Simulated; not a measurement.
# Sr2Cu2O4, r2SCAN: a self-consistent calculation at fixed positions

Program: an electronic-structure code (development build), plane waves with its own PAW datasets. The cell is a slab in vacuum. It was generated, and needn't be a real material.

## Input

Lengths are in Å, energies in eV and positions fractional. Keys for the starting density, mixing and convergence are left out.

```yaml
crystal:
  lattice:
    - [3.693932, 0.0, 0.0]
    - [0.144709, 3.940806, 0.0]
    - [0.0, 0.0, 20.750987]
  atoms:
    - { symbol: Sr, position: [0.58316, 0.327163, 0.225804] }
    - { symbol: Sr, position: [0.060006, 0.855301, 0.356634] }
    - { symbol: Cu, position: [0.098547, 0.242935, 0.044423] }
    - { symbol: Cu, position: [0.104445, 0.799119, 0.13274] }
    - { symbol: O, position: [0.124501, 0.320241, 0.129734] }
    - { symbol: O, position: [0.142725, 0.755853, 0.045126] }
    - { symbol: O, position: [0.546166, 0.317927, 0.339692] }
    - { symbol: O, position: [0.076319, 0.831887, 0.232573] }
kpoints:
  mp_grid: { grid: [5, 5, 1], shift: [0.5, 0.5, 0.0] }
magnetization:
  spin_polarized: false
scf:
  occupations: { method: gaussian, width: 0.1883 }
  lower_state_search: "off"
hamiltonian:
  pseudopotentials: { kind: paw }
  xc: r2scan
basis:
  ecutwfc: 500
```

## Result

- Free energy: -22648.5968 eV per cell, -2831.0746 eV per atom (its zero depends on the PAW datasets)
- Energy extrapolated to zero smearing: -22648.5726 eV per cell
- Valence electrons: 82
- k-points at the start of the run: 13
- Spin: not polarised

Electrons near each atom are the smooth valence density's integral over a sphere (radii in Å: Sr 1.40, Cu 1.40, O 0.95). The spheres may overlap, only waves up to 11 Å⁻¹ are summed, and the values aren't ionic charges.

| Atom | Electrons |
|---|---|
| Sr 1 | 8.09 |
| Sr 2 | 8.00 |
| Cu 3 | 18.92 |
| Cu 4 | 19.13 |
| O 5 | 5.70 |
| O 6 | 5.63 |
| O 7 | 5.59 |
| O 8 | 5.61 |

Long-wave Fourier components of the smooth valence density, as its integral over the cell times exp(-iG·r), in electrons:

| h k l | d, Å | Re | Im |
|---|---|---|---|
| 0 0 1 | 20.751 | 33.6 | -53.6 |
| 0 0 2 | 10.376 | -0.80 | -27.0 |
| 0 0 3 | 6.917 | 4.97 | -23.1 |
| 0 0 4 | 5.188 | -11.5 | -17.7 |
| 0 0 5 | 4.150 | -1.04 | -0.88 |
| 0 1 0 | 3.941 | 4.74 | -1.14 |
| 0 1 1 | 3.872 | 5.09 | -6.80 |
| 0 1 -1 | 3.872 | -2.29 | -0.79 |
| 1 0 0 | 3.691 | 31.6 | -26.1 |
| 0 1 2 | 3.684 | 4.65 | -9.95 |
| 0 1 -2 | 3.684 | -3.44 | -7.26 |
| 1 0 1 | 3.634 | 11.9 | -36.1 |
| 1 0 -1 | 3.634 | 38.0 | -4.90 |
| 1 0 2 | 3.478 | -5.77 | -32.9 |

This state isn't known to be the ground state.
